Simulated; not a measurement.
# Au4Be4, PBE: a self-consistent calculation at fixed positions

Program: an electronic-structure code (development build), plane waves with its own PAW datasets. The cell is strained, with displaced atoms. It was generated, and needn't be a real material.

## Input

Lengths are in Å, energies in eV and positions fractional. Keys for the starting density, mixing and convergence are left out.

```yaml
crystal:
  lattice:
    - [4.635465, -0.01621, -0.008475]
    - [-0.01621, 4.689533, -0.049625]
    - [-0.008475, -0.049625, 4.697197]
  atoms:
    - { symbol: Au, position: [0.20958, 0.106344, 0.150364] }
    - { symbol: Au, position: [0.372362, 0.851907, 0.657257] }
    - { symbol: Au, position: [0.633823, 0.368679, 0.860585] }
    - { symbol: Au, position: [0.85767, 0.612533, 0.394319] }
    - { symbol: Be, position: [0.864978, 0.816622, 0.881185] }
    - { symbol: Be, position: [0.690973, 0.163857, 0.341502] }
    - { symbol: Be, position: [0.332177, 0.659027, 0.158072] }
    - { symbol: Be, position: [0.195333, 0.34841, 0.714307] }
kpoints:
  mp_grid: { grid: [4, 4, 4], shift: [0.0, 0.5, 0.0] }
magnetization:
  spin_polarized: false
scf:
  occupations: { method: fermi_dirac }
  lower_state_search: "off"
hamiltonian:
  pseudopotentials: { kind: paw }
  xc: pbe
basis:
  ecutwfc: 420
```

## Result

- Free energy: -52968.4149 eV per cell, -6621.0519 eV per atom (its zero depends on the PAW datasets)
- Energy extrapolated to zero smearing: -52968.3885 eV per cell
- Valence electrons: 84
- k-points at the start of the run: 32
- Spin: not polarised

Electrons near each atom are the smooth valence density's integral over a sphere (radii in Å: Au 1.40, Be 1.31). The spheres may overlap, only waves up to 11 Å⁻¹ are summed, and the values aren't ionic charges.

| Atom | Electrons |
|---|---|
| Au 1 | 18.17 |
| Au 2 | 18.13 |
| Au 3 | 18.21 |
| Au 4 | 18.09 |
| Be 5 | 2.01 |
| Be 6 | 2.06 |
| Be 7 | 2.24 |
| Be 8 | 2.26 |

Long-wave Fourier components of the smooth valence density, as its integral over the cell times exp(-iG·r), in electrons:

| h k l | d, Å | Re | Im |
|---|---|---|---|
| 0 0 1 | 4.696 | -1.10 | 2.68 |
| 0 1 0 | 4.689 | -1.12 | 1.61 |
| 1 0 0 | 4.635 | -7.26 | -2.66 |
| 0 1 -1 | 3.354 | 6.20 | -18.9 |
| 1 -1 0 | 3.308 | -3.25 | -30.2 |
| 1 0 -1 | 3.305 | -1.55 | 16.2 |
| 1 0 1 | 3.293 | -7.82 | -24.2 |
| 1 1 0 | 3.285 | -2.64 | -25.1 |
| 0 1 1 | 3.284 | 1.14 | -23.8 |
| 1 -1 1 | 2.720 | 5.54 | -18.5 |
| 1 1 -1 | 2.714 | 11.9 | -16.8 |
| 1 -1 -1 | 2.689 | 14.7 | 12.5 |
| 1 1 1 | 2.670 | 11.1 | 19.7 |
| 0 0 2 | 2.348 | -6.10 | 0.85 |

This state isn't known to be the ground state.
